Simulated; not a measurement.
# O6W2, PBE with spin-orbit coupling: a self-consistent calculation at fixed positions

Program: an electronic-structure code (development build), plane waves with its own PAW datasets. The cell is strained, with displaced atoms. It was generated, and needn't be a real material.

## Input

Lengths are in Å, energies in eV and positions fractional. Keys for the starting density, mixing and convergence are left out.

```yaml
crystal:
  lattice:
    - [5.49648371, -0.04355045, -0.03341733]
    - [-0.04355045, 5.76340378, 0.03574102]
    - [-0.02251671, 0.02408242, 3.81381982]
  atoms:
    - { symbol: O, position: [0.24718239, 0.24205712, 0.47638478] }
    - { symbol: O, position: [0.75017257, 0.76245354, 0.51170956] }
    - { symbol: W, position: [0.22385021, 0.23134735, 0.91275148], spin: 1, spin_axis: [-0.0059, 0.00631, 0.99996] }
    - { symbol: W, position: [0.74986725, 0.75209793, 0.06956688], spin: 1, spin_axis: [-0.0059, 0.00631, 0.99996] }
    - { symbol: O, position: [0.0057798, 0.00641014, 0.97098192] }
    - { symbol: O, position: [0.5123393, 0.00461276, 0.01844123] }
    - { symbol: O, position: [0.48068868, 0.50734264, 0.9847232] }
    - { symbol: O, position: [0.97787593, 0.48977755, 0.00421339] }
kpoints:
  mp_grid: { grid: [4, 3, 5], shift: [0.0, 0.5, 0.5] }
magnetization:
  noncollinear: true
  spin_orbit: true
scf:
  occupations: { method: fermi_dirac, width: 0.1117 }
hamiltonian:
  pseudopotentials: { kind: paw_fr }
  xc: pbe
total_charge: -2
basis:
  ecutwfc: 420
```

## Result

- Free energy: -24209.0712 eV per cell, -3026.1339 eV per atom (its zero depends on the PAW datasets)
- Energy extrapolated to zero smearing: -24209.0326 eV per cell
- Valence electrons: 66
- k-points at the start of the run: 60
- Spin: spinor wavefunctions, with every site's spin moment under 0.01 μB

Electrons near each atom are the smooth valence density's integral over a sphere (radii in Å: O 0.95, W 1.40). The spheres may overlap, only waves up to 11 Å⁻¹ are summed, and the values aren't ionic charges.

| Atom | Electrons |
|---|---|
| O 1 | 5.99 |
| O 2 | 5.97 |
| W 3 | 13.91 |
| W 4 | 13.60 |
| O 5 | 5.91 |
| O 6 | 5.74 |
| O 7 | 5.70 |
| O 8 | 5.74 |

Long-wave Fourier components of the smooth valence density, as its integral over the cell times exp(-iG·r), in electrons:

| h k l | d, Å | Re | Im |
|---|---|---|---|
| 0 1 0 | 5.763 | 2.10 | -0.41 |
| 1 0 0 | 5.496 | 1.78 | 0.49 |
| 1 -1 0 | 4.008 | 28.7 | 1.56 |
| 1 1 0 | 3.947 | -28.1 | -2.88 |
| 0 0 1 | 3.813 | 26.0 | 1.18 |
| 0 1 1 | 3.198 | 6.41 | 0.43 |
| 0 1 -1 | 3.162 | -6.00 | -0.38 |
| 1 0 -1 | 3.151 | -5.35 | -0.74 |
| 1 0 1 | 3.116 | 7.10 | 2.16 |
| 0 2 0 | 2.881 | -4.71 | -1.66 |
| 1 -1 -1 | 2.787 | 3.19 | -1.36 |
| 2 0 0 | 2.748 | -4.46 | -1.07 |
| 1 1 -1 | 2.743 | -3.71 | -3.54 |
| 1 1 1 | 2.742 | -1.72 | -0.36 |

This state isn't known to be the ground state.
